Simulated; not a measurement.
# Pt2N4, PBE: a self-consistent calculation at fixed positions

Program: an electronic-structure code (development build), plane waves with its own PAW datasets. The cell is a known structure type with other elements put in, then strained and with its atoms displaced. It was generated, and needn't be a real material.

## Input

Lengths are in Å, energies in eV and positions fractional. Keys for the starting density, mixing and convergence are left out.

```yaml
crystal:
  lattice:
    - [4.517117, -0.007057, -0.004387]
    - [-0.007137, 4.556111, -0.017036]
    - [-0.003069, -0.011783, 3.146056]
  atoms:
    - { symbol: Pt, position: [0.991013, 0.013464, 0.987324] }
    - { symbol: Pt, position: [0.498381, 0.504941, 0.476749] }
    - { symbol: "N", position: [0.299914, 0.311349, 0.032605] }
    - { symbol: "N", position: [0.693247, 0.694667, 0.987447] }
    - { symbol: "N", position: [0.777081, 0.19239, 0.493655] }
    - { symbol: "N", position: [0.207568, 0.819282, 0.481679] }
kpoints:
  mp_grid: { grid: [4, 4, 6], shift: [0.5, 0.0, 0.5] }
magnetization:
  spin_polarized: false
scf:
  occupations: { method: fermi_dirac }
  lower_state_search: "off"
hamiltonian:
  pseudopotentials: { kind: paw }
  xc: pbe
basis:
  ecutwfc: 420
```

## Result

- Free energy: -26574.2552 eV per cell, -4429.0425 eV per atom (its zero depends on the PAW datasets)
- Energy extrapolated to zero smearing: -26574.2187 eV per cell
- Valence electrons: 56
- k-points at the start of the run: 48
- Spin: not polarised

Electrons near each atom are the smooth valence density's integral over a sphere (radii in Å: Pt 1.40, N 1.02). The spheres may overlap, only waves up to 11 Å⁻¹ are summed, and the values aren't ionic charges.

| Atom | Electrons |
|---|---|
| Pt 1 | 17.70 |
| Pt 2 | 17.98 |
| N 3 | 4.97 |
| N 4 | 4.93 |
| N 5 | 4.96 |
| N 6 | 4.88 |

Long-wave Fourier components of the smooth valence density, as the integral over the cell of the density times exp(-iG·r), in electrons:

| h k l | d, Å | Re | Im |
|---|---|---|---|
| 0 1 0 | 4.556 | 0.22 | -0.80 |
| 1 0 0 | 4.517 | -0.94 | 0.67 |
| 1 -1 0 | 3.213 | 23.7 | 1.84 |
| 1 1 0 | 3.203 | 24.0 | -0.49 |
| 0 0 1 | 3.146 | 0.05 | -1.67 |
| 0 1 -1 | 2.598 | 14.3 | -2.88 |
| 1 0 -1 | 2.584 | 16.0 | -1.50 |
| 0 1 1 | 2.580 | 13.3 | 1.15 |
| 1 0 1 | 2.579 | 13.9 | 2.57 |
| 0 2 0 | 2.278 | 8.30 | -1.39 |
| 2 0 0 | 2.259 | 7.06 | 0.43 |
| 1 -1 1 | 2.252 | 8.61 | 0.75 |
| 1 1 -1 | 2.252 | -8.80 | 0.50 |
| 1 -1 -1 | 2.243 | 8.84 | 1.79 |

This state isn't known to be the ground state.
